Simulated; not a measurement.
# CH4, a composed functional: a self-consistent calculation at fixed positions

Program: an electronic-structure code (development build), plane waves with its own PAW datasets. The system is an isolated atom, molecule or cluster in a periodic box.

## Input

Lengths are in Å, energies in eV and positions fractional. Keys for the starting density, mixing and convergence are left out.

```yaml
crystal:
  lattice:
    - [10.306218, 0.0, 0.0]
    - [0.0, 10.102415, 0.0]
    - [0.0, 0.0, 10.400554]
  atoms:
    - { symbol: C, position: [0.492790419, 0.499656018, 0.503430529] }
    - { symbol: H, position: [0.419580808, 0.42804531, 0.514632374] }
    - { symbol: H, position: [0.580419192, 0.45435435, 0.504074615] }
    - { symbol: H, position: [0.479659531, 0.558361351, 0.415775091] }
    - { symbol: H, position: [0.495892761, 0.57195469, 0.584224909] }
kpoints:
  mp_grid: { grid: [1, 1, 1], shift: [0, 0, 0] }
magnetization:
  spin_polarized: false
scf:
  occupations: { method: fixed }
hamiltonian:
  pseudopotentials: { kind: paw }
  xc:
    exchange: pbe
    correlation: pbe
    exx: { coeff: 0.379, omega: 0.136 }
basis:
  ecutwfc: 420
```

## Result

- Free energy: -315.8934 eV per cell, -63.1787 eV per atom (its zero depends on the PAW datasets)
- Valence electrons: 8
- k-points at the start of the run: 1
- Spin: not polarised

Electrons near each atom are the smooth valence density's integral over a sphere (radii in Å: C 1.06, H 0.66). The spheres may overlap, only waves up to 11 Å⁻¹ are summed, and the values aren't ionic charges.

| Atom | Electrons |
|---|---|
| C 1 | 4.71 |
| H 2 | 0.92 |
| H 3 | 0.98 |
| H 4 | 0.87 |
| H 5 | 0.85 |

Long-wave Fourier components of the smooth valence density, as its integral over the cell times exp(-iG·r), in electrons:

| h k l | d, Å | Re | Im |
|---|---|---|---|
| 0 0 1 | 10.401 | -7.42 | 0.19 |
| 1 0 0 | 10.306 | -7.43 | -0.33 |
| 0 1 0 | 10.102 | -7.39 | 0.07 |
| 1 0 1 | 7.321 | 6.89 | 0.11 |
| 1 0 -1 | 7.321 | 6.91 | 0.47 |
| 0 1 1 | 7.247 | 6.87 | -0.14 |
| 0 1 -1 | 7.247 | 6.86 | 0.18 |
| 1 1 0 | 7.215 | 6.86 | 0.15 |
| 1 -1 0 | 7.215 | 6.88 | 0.41 |
| 1 1 1 | 5.928 | -6.36 | -0.08 |
| 1 1 -1 | 5.928 | -6.38 | -0.33 |
| 1 -1 1 | 5.928 | -6.40 | -0.12 |
| 1 -1 -1 | 5.928 | -6.41 | -0.47 |
| 0 0 2 | 5.200 | 5.96 | -0.34 |

This state isn't known to be the ground state.
